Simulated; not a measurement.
# Zr2Te2Ge2, PBE: a self-consistent calculation at fixed positions

Program: an electronic-structure code (development build), plane waves with its own PAW datasets. The cell is a known structure type with other elements put in, at an estimated volume. It was generated, and needn't be a real material.

## Input

Lengths are in Å, energies in eV and positions fractional. Keys for the starting density, mixing and convergence are left out.

```yaml
crystal:
  lattice:
    - [3.885063, 0.0, 0.0]
    - [0.0, 3.885063, 0.0]
    - [0.0, 0.0, 8.591924]
  atoms:
    - { symbol: Zr, position: [0.0, 0.5, 0.276] }
    - { symbol: Zr, position: [0.5, 0.0, 0.724] }
    - { symbol: Te, position: [0.0, 0.5, 0.622] }
    - { symbol: Te, position: [0.5, 0.0, 0.378] }
    - { symbol: Ge, position: [0.0, 0.0, 0.0] }
    - { symbol: Ge, position: [0.5, 0.5, 0.0] }
kpoints:
  mp_grid: { grid: [5, 5, 2], shift: [0.0, 0.0, 0.0] }
magnetization:
  spin_polarized: false
scf:
  occupations: { method: fermi_dirac }
  lower_state_search: "off"
hamiltonian:
  pseudopotentials: { kind: paw }
  xc: pbe
basis:
  ecutwfc: 420
```

## Result

- Free energy: -30921.6277 eV per cell, -5153.6046 eV per atom (its zero depends on the PAW datasets)
- Energy extrapolated to zero smearing: -30921.5915 eV per cell
- Valence electrons: 84
- k-points at the start of the run: 12
- Spin: not polarised

Electrons near each atom are the smooth valence density's integral over a sphere (radii in Å: Zr 1.40, Te 1.40, Ge 1.40). The spheres may overlap, only waves up to 11 Å⁻¹ are summed, and the values aren't ionic charges.

| Atom | Electrons |
|---|---|
| Zr 1 | 10.08 |
| Zr 2 | 10.08 |
| Te 3 | 14.36 |
| Te 4 | 14.36 |
| Ge 5 | 12.88 |
| Ge 6 | 12.88 |

Long-wave Fourier components of the smooth valence density, as its integral over the cell times exp(-iG·r), in electrons:

| h k l | d, Å | Re | Im |
|---|---|---|---|
| 0 0 1 | 8.592 | 1.66 | 0.00 |
| 0 0 2 | 4.296 | 8.24 | 0.00 |
| 0 1 1 | 3.540 | 0.00 | -1.00 |
| 0 1 -1 | 3.540 | 0.00 | 1.00 |
| 1 0 1 | 3.540 | 0.00 | 1.00 |
| 1 0 -1 | 3.540 | 0.00 | -1.00 |
| 0 1 2 | 2.881 | 0.00 | 14.5 |
| 0 1 -2 | 2.881 | 0.00 | -14.5 |
| 1 0 2 | 2.881 | 0.00 | -14.5 |
| 1 0 -2 | 2.881 | 0.00 | 14.5 |
| 0 0 3 | 2.864 | 35.9 | 0.00 |
| 1 1 0 | 2.747 | -9.53 | 0.00 |
| 1 -1 0 | 2.747 | -9.53 | 0.00 |
| 1 1 1 | 2.617 | 31.3 | 0.00 |

This state isn't known to be the ground state.
